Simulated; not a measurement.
# MoO2I, PBE0: a self-consistent calculation at fixed positions

Program: an electronic-structure code (development build), plane waves with its own PAW datasets. The system is an isolated atom, molecule or cluster in a periodic box.

## Input

Lengths are in Å, energies in eV and positions fractional. Keys for the starting density, mixing and convergence are left out.

```yaml
crystal:
  lattice:
    - [13.911039, 0.0, 0.0]
    - [0.0, 12.74554, 0.0]
    - [0.0, 0.0, 14.179048]
  atoms:
    - { symbol: Mo, position: [0.519366049, 0.474450613, 0.539445873] }
    - { symbol: O, position: [0.621632422, 0.412966902, 0.628784238] }
    - { symbol: O, position: [0.378367578, 0.468515579, 0.568881958] }
    - { symbol: I, position: [0.585380996, 0.587033098, 0.371215762] }
kpoints:
  mp_grid: { grid: [1, 1, 1], shift: [0, 0, 0] }
magnetization:
  spin_polarized: false
scf:
  occupations: { method: fermi_dirac }
hamiltonian:
  pseudopotentials: { kind: paw }
  xc: pbe0
basis:
  ecutwfc: 420
```

## Result

- Free energy: -13600.8651 eV per cell, -3400.2163 eV per atom (its zero depends on the PAW datasets)
- Valence electrons: 43
- k-points at the start of the run: 1
- Spin: not polarised

Electrons near each atom are the smooth valence density's integral over a sphere (radii in Å: Mo 1.40, O 0.95, I 1.40). The spheres may overlap, only waves up to 11 Å⁻¹ are summed, and the values aren't ionic charges.

| Atom | Electrons |
|---|---|
| Mo 1 | 12.09 |
| O 2 | 5.36 |
| O 3 | 5.38 |
| I 4 | 14.99 |

Long-wave Fourier components of the smooth valence density, as its integral over the cell times exp(-iG·r), in electrons:

| h k l | d, Å | Re | Im |
|---|---|---|---|
| 0 0 1 | 14.179 | -33.9 | -1.71 |
| 1 0 0 | 13.911 | -36.0 | 10.0 |
| 0 1 0 | 12.745 | -38.1 | 2.07 |
| 1 0 1 | 9.930 | 32.9 | -4.31 |
| 1 0 -1 | 9.930 | 24.3 | -8.19 |
| 0 1 1 | 9.479 | 39.7 | 0.05 |
| 0 1 -1 | 9.479 | 21.1 | -1.23 |
| 1 1 0 | 9.398 | 29.3 | -9.99 |
| 1 -1 0 | 9.398 | 34.6 | -5.91 |
| 1 1 1 | 7.833 | -35.0 | 8.83 |
| 1 1 -1 | 7.833 | -12.7 | 2.26 |
| 1 -1 1 | 7.833 | -23.8 | -0.99 |
| 1 -1 -1 | 7.833 | -31.4 | 9.39 |
| 0 0 2 | 7.090 | 13.2 | -0.69 |

This state isn't known to be the ground state.
